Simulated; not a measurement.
# I6Cs2Pt, r2SCAN: a self-consistent calculation at fixed positions

Program: an electronic-structure code (development build), plane waves with its own PAW datasets. The cell is a slab in vacuum. It was generated, and needn't be a real material.

## Input

Lengths are in Å, energies in eV and positions fractional. Keys for the starting density, mixing and convergence are left out.

```yaml
crystal:
  lattice:
    - [7.964416, 0.0, 0.0]
    - [0.150002, 7.997241, 0.0]
    - [0.0, 0.0, 19.96896396]
  atoms:
    - { symbol: I, position: [0.126706, 0.126242, 0.42566054] }
    - { symbol: I, position: [0.607502, 0.619104, 0.43946994] }
    - { symbol: I, position: [0.841212, 0.368667, 0.57433946] }
    - { symbol: I, position: [0.362807, 0.86807, 0.57146423] }
    - { symbol: I, position: [0.831339, 0.854506, 0.5714928] }
    - { symbol: I, position: [0.358673, 0.369409, 0.57170015] }
    - { symbol: Cs, position: [0.619595, 0.119603, 0.43288456] }
    - { symbol: Cs, position: [0.127348, 0.619446, 0.43150224] }
    - { symbol: Pt, position: [0.609393, 0.623669, 0.57254521] }
kpoints:
  mp_grid: { grid: [3, 3, 1], shift: [0.5, 0.0, 0.0] }
magnetization:
  spin_polarized: false
scf:
  occupations: { method: fermi_dirac }
  lower_state_search: "off"
hamiltonian:
  pseudopotentials: { kind: paw }
  xc: r2scan
efield:
  axis: 3
  dipole_correction: true
  amplitude: -0.021
basis:
  ecutwfc: 500
```

## Result

- Free energy: -69083.0843 eV per cell, -7675.8983 eV per atom (its zero depends on the PAW datasets)
- Energy extrapolated to zero smearing: -69082.9820 eV per cell
- Valence electrons: 138
- k-points at the start of the run: 5
- Spin: not polarised

Electrons near each atom are the smooth valence density's integral over a sphere (radii in Å: I 1.40, Cs 1.40, Pt 1.40). The spheres may overlap, only waves up to 11 Å⁻¹ are summed, and the values aren't ionic charges.

| Atom | Electrons |
|---|---|
| I 1 | 15.09 |
| I 2 | 15.08 |
| I 3 | 15.04 |
| I 4 | 15.04 |
| I 5 | 15.08 |
| I 6 | 15.02 |
| Cs 7 | 6.68 |
| Cs 8 | 6.68 |
| Pt 9 | 16.84 |

Long-wave Fourier components of the smooth valence density, as its integral over the cell times exp(-iG·r), in electrons:

| h k l | d, Å | Re | Im |
|---|---|---|---|
| 0 0 1 | 19.969 | -123 | 16.4 |
| 0 0 2 | 9.985 | 81.9 | -28.2 |
| 0 1 0 | 7.997 | -13.3 | 11.9 |
| 1 0 0 | 7.963 | -18.1 | 11.4 |
| 0 1 1 | 7.424 | 5.73 | -17.6 |
| 0 1 -1 | 7.424 | 18.5 | -4.45 |
| 1 0 1 | 7.397 | 8.99 | -18.0 |
| 1 0 -1 | 7.397 | 24.1 | -2.86 |
| 0 0 3 | 6.656 | -28.7 | 32.5 |
| 0 1 2 | 6.242 | 1.96 | 19.6 |
| 0 1 -2 | 6.242 | -19.7 | -2.35 |
| 1 0 2 | 6.226 | 0.28 | 20.5 |
| 1 0 -2 | 6.226 | -25.1 | -5.05 |
| 1 1 0 | 5.696 | 0.57 | -32.2 |

This state isn't known to be the ground state.
